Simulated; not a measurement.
# Se16Cr10Be2, a composed functional: a self-consistent calculation at fixed positions

Program: an electronic-structure code (development build), plane waves with its own PAW datasets. The cell is a crystal's, with a point defect. It was generated, and needn't be a real material.

## Input

Lengths are in Å, energies in eV and positions fractional. Keys for the starting density, mixing and convergence are left out.

```yaml
crystal:
  lattice:
    - [-0.025848, 7.056686, -0.040507]
    - [9.205197, -1.79779, 0.012162]
    - [2.230577, 0.040579, -8.470294]
  atoms:
    - { symbol: Se, position: [0.457482, 0.862406, 0.630574] }
    - { symbol: Se, position: [0.951289, 0.842602, 0.64737] }
    - { symbol: Se, position: [0.042669, 0.16797, 0.315547] }
    - { symbol: Se, position: [0.566876, 0.153159, 0.328324] }
    - { symbol: Cr, position: [0.40885, 0.555588, 0.845461] }
    - { symbol: Cr, position: [0.899561, 0.609342, 0.842194] }
    - { symbol: Cr, position: [0.107113, 0.407231, 0.135433] }
    - { symbol: Cr, position: [0.589326, 0.404934, 0.158375] }
    - { symbol: Se, position: [0.324247, 0.33087, 0.990129] }
    - { symbol: Se, position: [0.815396, 0.33742, 0.005078] }
    - { symbol: Se, position: [0.165291, 0.664402, 0.999157] }
    - { symbol: Se, position: [0.670317, 0.664017, 0.000391] }
    - { symbol: Cr, position: [0.081693, 0.311434, 0.510051] }
    - { symbol: Cr, position: [0.610194, 0.322944, 0.524263] }
    - { symbol: Cr, position: [0.426402, 0.676284, 0.472965] }
    - { symbol: Cr, position: [0.960351, 0.685621, 0.469703] }
    - { symbol: Se, position: [0.313745, 0.200345, 0.669785] }
    - { symbol: Se, position: [0.779419, 0.164451, 0.683463] }
    - { symbol: Se, position: [0.220078, 0.833726, 0.312977] }
    - { symbol: Se, position: [0.714882, 0.825592, 0.330869] }
    - { symbol: Se, position: [0.11948, 0.53533, 0.668142] }
    - { symbol: Cr, position: [0.640664, 0.523428, 0.649097] }
    - { symbol: Se, position: [0.373605, 0.507707, 0.354554] }
    - { symbol: Se, position: [0.909921, 0.508634, 0.319471] }
    - { symbol: Cr, position: [0.239293, 0.996358, 0.469208] }
    - { symbol: Se, position: [0.748806, 0.969696, 0.480378] }
    - { symbol: Be, position: [0.017988, 0.017156, 0.97738] }
    - { symbol: Be, position: [0.533865, 0.989972, 0.996777] }
kpoints:
  mp_grid: { grid: [3, 2, 2], shift: [0.0, 0.5, 0.5] }
magnetization:
  spin_polarized: false
scf:
  occupations: { method: methfessel_paxton, width: 0.0881 }
  lower_state_search: "off"
hamiltonian:
  pseudopotentials: { kind: paw }
  xc: { exchange: r2scan, correlation: pbe }
total_charge: 1
basis:
  ecutwfc: 500
```

## Result

- Free energy: -121649.6631 eV per cell, -4344.6308 eV per atom (its zero depends on the PAW datasets)
- Energy extrapolated to zero smearing: -121649.6633 eV per cell
- Valence electrons: 399
- k-points at the start of the run: 6
- Spin: not polarised

Electrons near each atom are the smooth valence density's integral over a sphere (radii in Å: Se 1.40, Cr 1.40, Be 1.31). The spheres may overlap, only waves up to 11 Å⁻¹ are summed, and the values aren't ionic charges.

| Atom | Electrons |
|---|---|
| Se 1 | 15.22 |
| Se 2 | 15.34 |
| Se 3 | 15.26 |
| Se 4 | 15.19 |
| Cr 5 | 13.54 |
| Cr 6 | 13.58 |
| Cr 7 | 13.57 |
| Cr 8 | 13.37 |
| Se 9 | 15.38 |
| Se 10 | 15.13 |
| Se 11 | 15.12 |
| Se 12 | 15.15 |
| Cr 13 | 13.29 |
| Cr 14 | 13.45 |
| Cr 15 | 13.93 |
| Cr 16 | 13.75 |
| Se 17 | 15.08 |
| Se 18 | 15.05 |
| Se 19 | 15.27 |
| Se 20 | 15.46 |
| Se 21 | 15.22 |
| Cr 22 | 13.24 |
| Se 23 | 15.35 |
| Se 24 | 15.15 |
| Cr 25 | 13.45 |
| Se 26 | 15.65 |
| Be 27 | 0.95 |
| Be 28 | 0.91 |

Long-wave Fourier components of the smooth valence density, as its integral over the cell times exp(-iG·r), in electrons:

| h k l | d, Å | Re | Im |
|---|---|---|---|
| 0 1 0 | 8.896 | -63.0 | 5.51 |
| 0 0 1 | 8.470 | -75.7 | -10.5 |
| 0 1 1 | 7.103 | -68.6 | -16.6 |
| 1 0 0 | 6.908 | 3.25 | 2.05 |
| 1 -1 0 | 6.091 | -2.32 | 1.57 |
| 1 0 1 | 5.520 | -1.26 | -4.75 |
| 0 1 -1 | 5.478 | -45.1 | -6.15 |
| 1 -1 -1 | 5.255 | -1.83 | -10.0 |
| 1 0 -1 | 5.201 | 4.35 | 1.52 |
| 1 1 0 | 4.986 | -4.00 | 15.6 |
| 1 1 1 | 4.697 | -11.6 | -6.02 |
| 1 -1 1 | 4.684 | 8.75 | -0.80 |
| 0 2 0 | 4.448 | -11.2 | -0.39 |
| 0 2 1 | 4.429 | 21.2 | -5.17 |

This state isn't known to be the ground state.
